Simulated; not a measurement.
# Be2Ho2, PBE: a self-consistent calculation at fixed positions

Program: an electronic-structure code (development build), plane waves with its own PAW datasets. The cell is a known structure type with other elements put in, at an estimated volume. It was generated, and needn't be a real material.

## Input

Lengths are in Å, energies in eV and positions fractional. Keys for the starting density, mixing and convergence are left out.

```yaml
crystal:
  lattice:
    - [6.33256462, 0.0, 0.0]
    - [0.0, 3.16628231, 0.0]
    - [0.0, 0.0, 3.16628231]
  atoms:
    - { symbol: Be, position: [0.25, 0.5, 0.5] }
    - { symbol: Be, position: [0.75, 0.5, 0.5] }
    - { symbol: Ho, position: [0.0, 0.0, 0.0], spin: 4.0 }
    - { symbol: Ho, position: [0.5, 0.0, 0.0], spin: 4.0 }
kpoints:
  mp_grid: { grid: [3, 6, 6], shift: [0.0, 0.5, 0.5] }
magnetization:
  spin_polarized: true
scf:
  occupations: { method: methfessel_paxton, width: 0.2251 }
hamiltonian:
  pseudopotentials: { kind: paw }
  xc: pbe
basis:
  ecutwfc: 420
```

## Result

- Free energy: -22822.7875 eV per cell, -5705.6969 eV per atom (its zero depends on the PAW datasets)
- Energy extrapolated to zero smearing: -22822.7981 eV per cell
- Valence electrons: 46
- k-points at the start of the run: 54 (the crystal's symmetry wasn't imposed)
- Spin: collinear
- Total spin moment of the cell: about 7.5 μB

Electrons near each atom are the smooth valence density's integral over a sphere (radii in Å: Be 1.31, Ho 1.40). The spheres may overlap, only waves up to 11 Å⁻¹ are summed, and the values aren't ionic charges. The spin moments are the program's own, from other spheres that don't overlap.

| Atom | Electrons | Spin moment, μB |
|---|---|---|
| Be 1 | 1.96 | -0.04 |
| Be 2 | 1.96 | -0.04 |
| Ho 3 | 19.16 | 3.73 |
| Ho 4 | 19.16 | 3.73 |

Long-wave Fourier components of the smooth valence density, as its integral over the cell times exp(-iG·r), in electrons:

| h k l | d, Å | Re | Im |
|---|---|---|---|
| 0 0 1 | 3.166 | 26.5 | 0.00 |
| 0 1 0 | 3.166 | 26.6 | 0.00 |
| 2 0 0 | 3.166 | 26.5 | 0.00 |
| 0 1 1 | 2.239 | 21.3 | 0.00 |
| 0 1 -1 | 2.239 | 21.3 | 0.00 |
| 2 0 1 | 2.239 | 21.3 | 0.00 |
| 2 0 -1 | 2.239 | 21.3 | 0.00 |
| 2 1 0 | 2.239 | 21.4 | 0.00 |
| 2 -1 0 | 2.239 | 21.4 | 0.00 |
| 2 1 1 | 1.828 | 16.8 | 0.00 |
| 2 1 -1 | 1.828 | 16.8 | 0.00 |
| 2 -1 1 | 1.828 | 16.8 | 0.00 |
| 2 -1 -1 | 1.828 | 16.8 | 0.00 |
| 0 0 2 | 1.583 | 13.0 | 0.00 |

This state isn't known to be the ground state. An open f shell has many self-consistent states, and a run often ends in a higher one.
